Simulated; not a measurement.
# O6Rh2Ge2, r2SCAN: a self-consistent calculation at fixed positions

Program: an electronic-structure code (development build), plane waves with its own PAW datasets. The cell is a known structure type with other elements put in, then strained and with its atoms displaced. It was generated, and needn't be a real material.

## Input

Lengths are in Å, energies in eV and positions fractional. Keys for the starting density, mixing and convergence are left out.

```yaml
crystal:
  lattice:
    - [4.642026, 0.031725, -0.01162]
    - [0.053028, 7.648018, -0.198388]
    - [-0.00717, -0.073231, 2.723736]
  atoms:
    - { symbol: O, position: [0.275629, 0.075182, 0.508847] }
    - { symbol: O, position: [0.728624, 0.923678, 0.506743] }
    - { symbol: O, position: [0.273696, 0.427091, 0.509339] }
    - { symbol: O, position: [0.734919, 0.572149, 0.508529] }
    - { symbol: Rh, position: [0.505007, 0.99742, 0.00247] }
    - { symbol: Rh, position: [0.494526, 0.499777, 0.988198] }
    - { symbol: Ge, position: [0.054685, 0.246934, 0.497726] }
    - { symbol: Ge, position: [0.941536, 0.747539, 0.511284] }
    - { symbol: O, position: [0.836595, 0.249798, 0.001159] }
    - { symbol: O, position: [0.156139, 0.752525, 0.006831] }
kpoints:
  mp_grid: { grid: [4, 3, 7], shift: [0.5, 0.5, 0.0] }
magnetization:
  spin_polarized: false
scf:
  occupations: { method: fermi_dirac }
  lower_state_search: "off"
hamiltonian:
  pseudopotentials: { kind: paw }
  xc: r2scan
basis:
  ecutwfc: 500
```

## Result

- Free energy: -24836.3294 eV per cell, -2483.6329 eV per atom (its zero depends on the PAW datasets)
- Energy extrapolated to zero smearing: -24836.2380 eV per cell
- Valence electrons: 98
- k-points at the start of the run: 42
- Spin: not polarised

Electrons near each atom are the smooth valence density's integral over a sphere (radii in Å: O 0.95, Rh 1.40, Ge 1.40). The spheres may overlap, only waves up to 11 Å⁻¹ are summed, and the values aren't ionic charges.

| Atom | Electrons |
|---|---|
| O 1 | 6.15 |
| O 2 | 6.18 |
| O 3 | 6.14 |
| O 4 | 6.11 |
| Rh 5 | 18.00 |
| Rh 6 | 17.92 |
| Ge 7 | 15.93 |
| Ge 8 | 16.22 |
| O 9 | 5.97 |
| O 10 | 5.99 |

Long-wave Fourier components of the smooth valence density, as its integral over the cell times exp(-iG·r), in electrons:

| h k l | d, Å | Re | Im |
|---|---|---|---|
| 0 1 0 | 7.639 | 0.04 | 0.25 |
| 1 0 0 | 4.642 | -3.21 | 0.40 |
| 1 1 0 | 3.991 | -8.15 | 0.70 |
| 1 -1 0 | 3.943 | 7.84 | 0.50 |
| 0 2 0 | 3.820 | 5.74 | -0.09 |
| 1 2 0 | 2.969 | -45.0 | -1.34 |
| 1 -2 0 | 2.930 | -44.4 | 0.68 |
| 0 0 1 | 2.721 | -6.64 | 1.75 |
| 0 1 -1 | 2.607 | 0.70 | 1.07 |
| 0 3 0 | 2.546 | -0.79 | 0.41 |
| 0 1 1 | 2.522 | -0.42 | -0.74 |
| 1 0 -1 | 2.352 | -26.2 | 0.09 |
| 1 0 1 | 2.343 | -26.6 | -0.41 |
| 2 0 0 | 2.321 | 12.0 | 0.78 |

This state isn't known to be the ground state.
